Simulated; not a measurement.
# In2N2, PBEsol with spin-orbit coupling: a self-consistent calculation at fixed positions

Program: an electronic-structure code (development build), plane waves with its own PAW datasets. The cell is a known structure type with other elements put in, at an estimated volume. It was generated, and needn't be a real material.

## Input

Lengths are in Å, energies in eV and positions fractional. Keys for the starting density, mixing and convergence are left out.

```yaml
crystal:
  lattice:
    - [1.73707, 3.008687, 0.0]
    - [-1.73707, 3.008687, 0.0]
    - [0.0, 0.0, 9.024556]
  atoms:
    - { symbol: In, position: [0.0, 0.0, 0.5] }
    - { symbol: In, position: [0.3333, 0.3334, 0.0] }
    - { symbol: "N", position: [0.0, 0.0, 0.0] }
    - { symbol: "N", position: [0.3333, 0.3334, 0.5] }
kpoints:
  mp_grid: { grid: [6, 6, 2], shift: [0.0, 0.0, 0.0] }
magnetization:
  noncollinear: true
  spin_orbit: true
scf:
  occupations: { method: fermi_dirac }
hamiltonian:
  pseudopotentials: { kind: paw_fr }
  xc: pbesol
basis:
  ecutwfc: 420
```

## Result

- Free energy: -11809.4515 eV per cell, -2952.3629 eV per atom (its zero depends on the PAW datasets)
- Energy extrapolated to zero smearing: -11809.4476 eV per cell
- Valence electrons: 36
- k-points at the start of the run: 26
- Spin: spinor wavefunctions, with every site's spin moment under 0.01 μB

Electrons near each atom are the smooth valence density's integral over a sphere (radii in Å: In 1.40, N 1.02). The spheres may overlap, only waves up to 11 Å⁻¹ are summed, and the values aren't ionic charges.

| Atom | Electrons |
|---|---|
| In 1 | 11.94 |
| In 2 | 11.94 |
| N 3 | 4.91 |
| N 4 | 4.91 |

Long-wave Fourier components of the smooth valence density, as the integral over the cell of the density times exp(-iG·r), in electrons:

| h k l | d, Å | Re | Im |
|---|---|---|---|
| 0 0 2 | 4.512 | 28.4 | 0.00 |
| 0 1 0 | 3.009 | 5.54 | -9.60 |
| 1 0 0 | 3.009 | 5.54 | -9.60 |
| 1 1 0 | 3.009 | 5.54 | 9.60 |
| 0 1 1 | 2.854 | -5.71 | -3.30 |
| 0 1 -1 | 2.854 | -5.71 | -3.30 |
| 1 0 1 | 2.854 | -5.71 | -3.30 |
| 1 0 -1 | 2.854 | -5.71 | -3.30 |
| 1 1 1 | 2.854 | -5.71 | 3.30 |
| 1 1 -1 | 2.854 | -5.71 | 3.30 |
| 0 1 2 | 2.503 | 4.62 | -8.00 |
| 0 1 -2 | 2.503 | 4.62 | -8.00 |
| 1 0 2 | 2.503 | 4.62 | -8.00 |
| 1 0 -2 | 2.503 | 4.62 | -8.00 |

This state isn't known to be the ground state.
